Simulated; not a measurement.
# LaNi9Mg2, LDA: a self-consistent calculation at fixed positions

Program: an electronic-structure code (development build), plane waves with its own PAW datasets. The cell is a slab in vacuum. It was generated, and needn't be a real material.

## Input

Lengths are in Å, energies in eV and positions fractional. Keys for the starting density, mixing and convergence are left out.

```yaml
crystal:
  lattice:
    - [5.05732, 0.0, 0.0]
    - [-0.195289, -8.104278, 0.0]
    - [0.0, 0.0, 20.02344904]
  atoms:
    - { symbol: La, position: [0.727962, 0.912851, 0.51395419] }
    - { symbol: Ni, position: [0.221564, 0.395676, 0.49903593] }
    - { symbol: Ni, position: [0.241218, 0.880624, 0.57549771] }
    - { symbol: Ni, position: [0.28293, 0.966202, 0.43139283] }
    - { symbol: Ni, position: [0.480418, 0.218024, 0.42450229] }
    - { symbol: Ni, position: [0.206124, 0.173171, 0.54504052] }
    - { symbol: Ni, position: [0.988018, 0.226996, 0.4526517] }
    - { symbol: Ni, position: [0.984644, 0.634518, 0.56804593] }
    - { symbol: Ni, position: [0.464747, 0.614017, 0.56518991] }
    - { symbol: Ni, position: [0.234926, 0.696848, 0.4650834] }
    - { symbol: Mg, position: [0.691172, 0.299192, 0.55906996] }
    - { symbol: Mg, position: [0.758447, 0.518959, 0.44713259] }
kpoints:
  mp_grid: { grid: [4, 3, 1], shift: [0.0, 0.5, 0.0] }
magnetization:
  spin_polarized: false
scf:
  occupations: { method: fermi_dirac }
  lower_state_search: "off"
hamiltonian:
  pseudopotentials: { kind: paw }
  xc: lda
efield:
  axis: 3
  dipole_correction: true
basis:
  ecutwfc: 420
```

## Result

- Free energy: -61828.8843 eV per cell, -5152.4070 eV per atom (its zero depends on the PAW datasets)
- Energy extrapolated to zero smearing: -61828.5208 eV per cell
- Valence electrons: 193
- k-points at the start of the run: 7
- Spin: not polarised

Electrons near each atom are the smooth valence density's integral over a sphere (radii in Å: La 1.40, Ni 1.38, Mg 1.40). The spheres may overlap, only waves up to 11 Å⁻¹ are summed, and the values aren't ionic charges.

| Atom | Electrons |
|---|---|
| La 1 | 8.27 |
| Ni 2 | 18.27 |
| Ni 3 | 17.52 |
| Ni 4 | 17.47 |
| Ni 5 | 17.43 |
| Ni 6 | 17.90 |
| Ni 7 | 17.98 |
| Ni 8 | 17.50 |
| Ni 9 | 17.54 |
| Ni 10 | 17.55 |
| Mg 11 | 8.92 |
| Mg 12 | 8.87 |

Long-wave Fourier components of the smooth valence density, as its integral over the cell times exp(-iG·r), in electrons:

| h k l | d, Å | Re | Im |
|---|---|---|---|
| 0 0 1 | 20.023 | -179 | 4.11 |
| 0 0 2 | 10.012 | 142 | -6.92 |
| 0 1 0 | 8.104 | -4.44 | -6.73 |
| 0 1 1 | 7.512 | -10.1 | -0.15 |
| 0 1 -1 | 7.512 | 20.9 | 14.4 |
| 0 0 3 | 6.675 | -89.6 | 7.56 |
| 0 1 2 | 6.299 | 18.8 | 4.50 |
| 0 1 -2 | 6.299 | -34.4 | -20.9 |
| 0 1 3 | 5.152 | -19.6 | -5.39 |
| 0 1 -3 | 5.152 | 41.3 | 24.2 |
| 1 0 0 | 5.056 | 3.17 | -58.7 |
| 0 0 4 | 5.006 | 33.3 | -5.76 |
| 1 0 1 | 4.902 | -3.24 | 59.2 |
| 1 0 -1 | 4.902 | -5.25 | 50.7 |

This state isn't known to be the ground state.
